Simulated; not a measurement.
# Pd6Tl3, a composed functional: a self-consistent calculation at fixed positions

Program: an electronic-structure code (development build), plane waves with its own PAW datasets. The cell is a known structure type with other elements put in, then strained and with its atoms displaced. It was generated, and needn't be a real material.

## Input

Lengths are in Å, energies in eV and positions fractional. Keys for the starting density, mixing and convergence are left out.

```yaml
crystal:
  lattice:
    - [3.77819, 6.327909, -0.138604]
    - [-4.025101, 6.470464, -0.030422]
    - [-0.054645, -0.049293, 3.787709]
  atoms:
    - { symbol: Pd, position: [0.593481, 0.41468, 0.500352] }
    - { symbol: Pd, position: [0.389128, 0.99862, 0.524639] }
    - { symbol: Pd, position: [0.002476, 0.584699, 0.512065] }
    - { symbol: Pd, position: [0.011535, 0.996849, 0.497761] }
    - { symbol: Pd, position: [0.335002, 0.320636, 0.031083] }
    - { symbol: Pd, position: [0.678391, 0.67394, 0.001063] }
    - { symbol: Tl, position: [0.246208, 0.742527, 0.007986] }
    - { symbol: Tl, position: [0.764439, 0.990321, 0.025483] }
    - { symbol: Tl, position: [0.003043, 0.249393, 0.983966] }
kpoints:
  mp_grid: { grid: [3, 3, 5], shift: [0.0, 0.0, 0.0] }
magnetization:
  spin_polarized: false
scf:
  occupations: { method: fermi_dirac }
  lower_state_search: "off"
hamiltonian:
  pseudopotentials: { kind: paw }
  xc: { exchange: { rpw86: 0.73, slater: 0.27 }, correlation: pbe }
basis:
  ecutwfc: 420
```

## Result

- Free energy: -75935.1886 eV per cell, -8437.2432 eV per atom (its zero depends on the PAW datasets)
- Energy extrapolated to zero smearing: -75935.0971 eV per cell
- Valence electrons: 147
- k-points at the start of the run: 23
- Spin: not polarised

Electrons near each atom are the smooth valence density's integral over a sphere (radii in Å: Pd 1.40, Tl 1.40). The spheres may overlap, only waves up to 11 Å⁻¹ are summed, and the values aren't ionic charges.

| Atom | Electrons |
|---|---|
| Pd 1 | 16.95 |
| Pd 2 | 17.01 |
| Pd 3 | 17.00 |
| Pd 4 | 17.50 |
| Pd 5 | 17.07 |
| Pd 6 | 17.08 |
| Tl 7 | 11.28 |
| Tl 8 | 11.35 |
| Tl 9 | 11.32 |

Long-wave Fourier components of the smooth valence density, as its integral over the cell times exp(-iG·r), in electrons:

| h k l | d, Å | Re | Im |
|---|---|---|---|
| 0 1 0 | 6.773 | 0.64 | 0.83 |
| 1 0 0 | 6.547 | 3.43 | -2.47 |
| 1 1 0 | 6.394 | -1.48 | -2.51 |
| 1 -1 0 | 3.898 | 17.4 | -13.5 |
| 1 2 0 | 3.802 | 14.8 | -10.9 |
| 0 0 1 | 3.786 | -1.92 | -0.69 |
| 2 1 0 | 3.682 | 12.2 | 9.30 |
| 0 2 0 | 3.386 | 14.5 | 0.40 |
| 1 0 -1 | 3.333 | -8.42 | 1.37 |
| 0 1 1 | 3.320 | -8.62 | 1.01 |
| 1 1 -1 | 3.297 | -16.3 | 4.91 |
| 0 1 -1 | 3.289 | -5.83 | -0.59 |
| 2 0 0 | 3.273 | 10.6 | 0.47 |
| 1 0 1 | 3.224 | -8.18 | 3.65 |

This state isn't known to be the ground state.
